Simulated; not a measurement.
# Re2O6, LDA with spin-orbit coupling: a self-consistent calculation at fixed positions

Program: an electronic-structure code (development build), plane waves with its own PAW datasets. The cell is strained, with displaced atoms. It was generated, and needn't be a real material. It carries a charge of -1 e.

## Input

Lengths are in Å, energies in eV and positions fractional. Keys for the starting density, mixing and convergence are left out.

```yaml
crystal:
  lattice:
    - [3.830989, -0.085332, -3.848124]
    - [0.027929, 3.81445, 0.113262]
    - [3.453859, 0.141191, 3.470994]
  atoms:
    - { symbol: Re, position: [0.992747, 0.000191, 0.004148] }
    - { symbol: Re, position: [0.501649, 0.003598, 0.49866] }
    - { symbol: O, position: [0.2441, 0.996374, 0.248226] }
    - { symbol: O, position: [0.750098, 0.004846, 0.753876] }
    - { symbol: O, position: [0.006023, 0.503826, 0.996358] }
    - { symbol: O, position: [0.503941, 0.493679, 0.500224] }
    - { symbol: O, position: [0.251782, 0.994733, 0.745861] }
    - { symbol: O, position: [0.749823, 0.992163, 0.256658] }
kpoints:
  mp_grid: { grid: [4, 5, 4], shift: [0.0, 0.5, 0.5] }
magnetization:
  noncollinear: true
  spin_orbit: true
scf:
  occupations: { method: methfessel_paxton, width: 0.1751 }
hamiltonian:
  pseudopotentials: { kind: paw_fr }
  xc: lda
total_charge: -1
basis:
  ecutwfc: 420
```

## Result

- Free energy: -24587.2830 eV per cell, -3073.4104 eV per atom (its zero depends on the PAW datasets)
- Energy extrapolated to zero smearing: -24587.2814 eV per cell
- Valence electrons: 67
- k-points at the start of the run: 40
- Spin: spinor wavefunctions, with every site's spin moment under 0.01 μB

Electrons near each atom are the smooth valence density's integral over a sphere (radii in Å: Re 1.40, O 0.95). The spheres may overlap, only waves up to 11 Å⁻¹ are summed, and the values aren't ionic charges.

| Atom | Electrons |
|---|---|
| Re 1 | 15.52 |
| Re 2 | 15.51 |
| O 3 | 5.92 |
| O 4 | 5.95 |
| O 5 | 5.80 |
| O 6 | 5.80 |
| O 7 | 5.88 |
| O 8 | 5.96 |

Long-wave Fourier components of the smooth valence density, as the integral over the cell of the density times exp(-iG·r), in electrons:

| h k l | d, Å | Re | Im |
|---|---|---|---|
| 1 0 0 | 5.428 | 0.13 | 0.56 |
| 0 0 1 | 4.891 | -0.18 | -0.24 |
| 0 1 0 | 3.809 | 29.7 | 0.06 |
| 1 0 -1 | 3.640 | 28.9 | 0.31 |
| 1 0 1 | 3.627 | 28.9 | -0.28 |
| 1 -1 0 | 3.165 | -0.08 | 0.04 |
| 0 1 1 | 3.088 | 0.16 | 0.07 |
| 1 1 0 | 3.073 | 0.28 | 0.98 |
| 0 1 -1 | 2.928 | -0.44 | 0.81 |
| 1 -1 -1 | 2.717 | 6.05 | 1.54 |
| 2 0 0 | 2.714 | 5.98 | -0.22 |
| 1 1 1 | 2.653 | 5.82 | 0.22 |
| 1 -1 1 | 2.601 | 5.59 | -0.04 |
| 1 1 -1 | 2.554 | 5.42 | 0.29 |

This state isn't known to be the ground state.
